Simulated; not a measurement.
# Ru2H8K4, a composed functional: a self-consistent calculation at fixed positions

Program: an electronic-structure code (development build), plane waves with its own PAW datasets. The cell is a known structure type with other elements put in, at an estimated volume. It was generated, and needn't be a real material.

## Input

Lengths are in Å, energies in eV and positions fractional. Keys for the starting density, mixing and convergence are left out.

```yaml
crystal:
  lattice:
    - [5.617603, 0.0, 0.0]
    - [0.0, 5.617603, 0.0]
    - [0.0, 0.0, 8.136567]
  atoms:
    - { symbol: Ru, position: [0.0, 0.0, 0.0] }
    - { symbol: Ru, position: [0.5, 0.5, 0.5] }
    - { symbol: H, position: [0.201, 0.201, 0.0] }
    - { symbol: H, position: [0.299, 0.701, 0.5] }
    - { symbol: H, position: [0.799, 0.799, 0.0] }
    - { symbol: H, position: [0.701, 0.299, 0.5] }
    - { symbol: H, position: [0.0, 0.0, 0.195] }
    - { symbol: H, position: [0.5, 0.5, 0.695] }
    - { symbol: H, position: [0.5, 0.5, 0.305] }
    - { symbol: H, position: [0.0, 0.0, 0.805] }
    - { symbol: K, position: [0.0, 0.5, 0.25] }
    - { symbol: K, position: [0.0, 0.5, 0.75] }
    - { symbol: K, position: [0.5, 0.0, 0.25] }
    - { symbol: K, position: [0.5, 0.0, 0.75] }
kpoints:
  mp_grid: { grid: [3, 3, 3], shift: [0.5, 0.5, 0.5] }
magnetization:
  spin_polarized: false
scf:
  occupations: { method: fermi_dirac }
  lower_state_search: "off"
hamiltonian:
  pseudopotentials: { kind: paw }
  xc:
    exchange: { pbe: { weight: 1.0, kappa: 0.992, mu: 0.182 } }
    correlation: pbe
basis:
  ecutwfc: 420
```

## Result

- Free energy: -17947.0796 eV per cell, -1281.9343 eV per atom (its zero depends on the PAW datasets)
- Energy extrapolated to zero smearing: -17946.6792 eV per cell
- Valence electrons: 76
- k-points at the start of the run: 6
- Spin: not polarised

Electrons near each atom are the smooth valence density's integral over a sphere (radii in Å: Ru 1.40, H 0.66, K 1.40). The spheres may overlap, only waves up to 11 Å⁻¹ are summed, and the values aren't ionic charges.

| Atom | Electrons |
|---|---|
| Ru 1 | 15.48 |
| Ru 2 | 15.48 |
| H 3 | 0.73 |
| H 4 | 0.73 |
| H 5 | 0.73 |
| H 6 | 0.73 |
| H 7 | 0.74 |
| H 8 | 0.74 |
| H 9 | 0.74 |
| H 10 | 0.74 |
| K 11 | 7.84 |
| K 12 | 7.84 |
| K 13 | 7.84 |
| K 14 | 7.84 |

Long-wave Fourier components of the smooth valence density, as its integral over the cell times exp(-iG·r), in electrons:

| h k l | d, Å | Re | Im |
|---|---|---|---|
| 0 1 1 | 4.623 | 27.9 | 0.00 |
| 0 1 -1 | 4.623 | 27.9 | 0.00 |
| 1 0 1 | 4.623 | 27.9 | 0.00 |
| 1 0 -1 | 4.623 | 27.9 | 0.00 |
| 0 0 2 | 4.068 | -0.81 | 0.00 |
| 1 1 0 | 3.972 | 2.72 | 0.00 |
| 1 -1 0 | 3.972 | 2.72 | 0.00 |
| 1 1 1 | 3.570 | -3.46 | 0.00 |
| 1 1 -1 | 3.570 | -3.46 | 0.00 |
| 1 -1 1 | 3.570 | 3.46 | 0.00 |
| 1 -1 -1 | 3.570 | 3.46 | 0.00 |
| 1 1 2 | 2.842 | 35.4 | 0.00 |
| 1 1 -2 | 2.842 | 35.4 | 0.00 |
| 1 -1 2 | 2.842 | 35.4 | 0.00 |

This state isn't known to be the ground state.
